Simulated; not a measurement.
# Ru4B6, a composed functional: a self-consistent calculation at fixed positions

Program: an electronic-structure code (development build), plane waves with its own PAW datasets. The cell is strained, with displaced atoms. It was generated, and needn't be a real material.

## Input

Lengths are in Å, energies in eV and positions fractional. Keys for the starting density, mixing and convergence are left out.

```yaml
crystal:
  lattice:
    - [1.412393, 2.442005, -0.003748]
    - [-1.4162, 2.444203, 0.005347]
    - [-0.04011, 0.004072, 12.73273]
  atoms:
    - { symbol: Ru, position: [0.335419, 0.337019, 0.13973] }
    - { symbol: Ru, position: [0.671981, 0.659902, 0.637963] }
    - { symbol: Ru, position: [0.336467, 0.344621, 0.357557] }
    - { symbol: Ru, position: [0.671535, 0.669642, 0.86023] }
    - { symbol: B, position: [0.338546, 0.323825, 0.972211] }
    - { symbol: B, position: [0.653545, 0.677901, 0.470008] }
    - { symbol: B, position: [0.316788, 0.340871, 0.524863] }
    - { symbol: B, position: [0.679361, 0.646707, 0.029643] }
    - { symbol: B, position: [0.333406, 0.333329, 0.751685] }
    - { symbol: B, position: [0.675342, 0.666036, 0.248107] }
kpoints:
  mp_grid: { grid: [7, 7, 2], shift: [0.5, 0.5, 0.0] }
magnetization:
  spin_polarized: false
scf:
  occupations: { method: fermi_dirac, width: 0.0923 }
  lower_state_search: "off"
hamiltonian:
  pseudopotentials: { kind: paw }
  xc: { exchange: b88, correlation: pbe }
basis:
  ecutwfc: 420
```

## Result

- Free energy: -24522.3551 eV per cell, -2452.2355 eV per atom (its zero depends on the PAW datasets)
- Energy extrapolated to zero smearing: -24522.3243 eV per cell
- Valence electrons: 82
- k-points at the start of the run: 50
- Spin: not polarised

Electrons near each atom are the smooth valence density's integral over a sphere (radii in Å: Ru 1.40, B 1.15). The spheres may overlap, only waves up to 11 Å⁻¹ are summed, and the values aren't ionic charges.

| Atom | Electrons |
|---|---|
| Ru 1 | 16.00 |
| Ru 2 | 15.88 |
| Ru 3 | 15.96 |
| Ru 4 | 15.95 |
| B 5 | 3.57 |
| B 6 | 3.59 |
| B 7 | 3.58 |
| B 8 | 3.59 |
| B 9 | 3.28 |
| B 10 | 3.36 |

Long-wave Fourier components of the smooth valence density, as its integral over the cell times exp(-iG·r), in electrons:

| h k l | d, Å | Re | Im |
|---|---|---|---|
| 0 0 1 | 12.732 | 0.13 | -0.40 |
| 0 0 2 | 6.366 | -6.17 | -0.06 |
| 0 0 3 | 4.244 | -0.10 | 0.67 |
| 0 0 4 | 3.183 | -30.1 | -0.97 |
| 0 0 5 | 2.546 | -0.18 | 0.19 |
| 0 1 0 | 2.450 | -19.2 | 0.24 |
| 1 0 0 | 2.446 | -18.0 | 0.36 |
| 1 1 0 | 2.443 | -17.7 | 0.58 |
| 0 1 1 | 2.408 | -17.4 | 0.22 |
| 1 0 -1 | 2.405 | 18.1 | -0.58 |
| 0 1 -1 | 2.403 | 18.0 | -0.72 |
| 1 0 1 | 2.400 | -18.1 | 0.52 |
| 1 1 1 | 2.400 | 17.8 | -0.57 |
| 1 1 -1 | 2.399 | -18.7 | 0.92 |

This state isn't known to be the ground state.
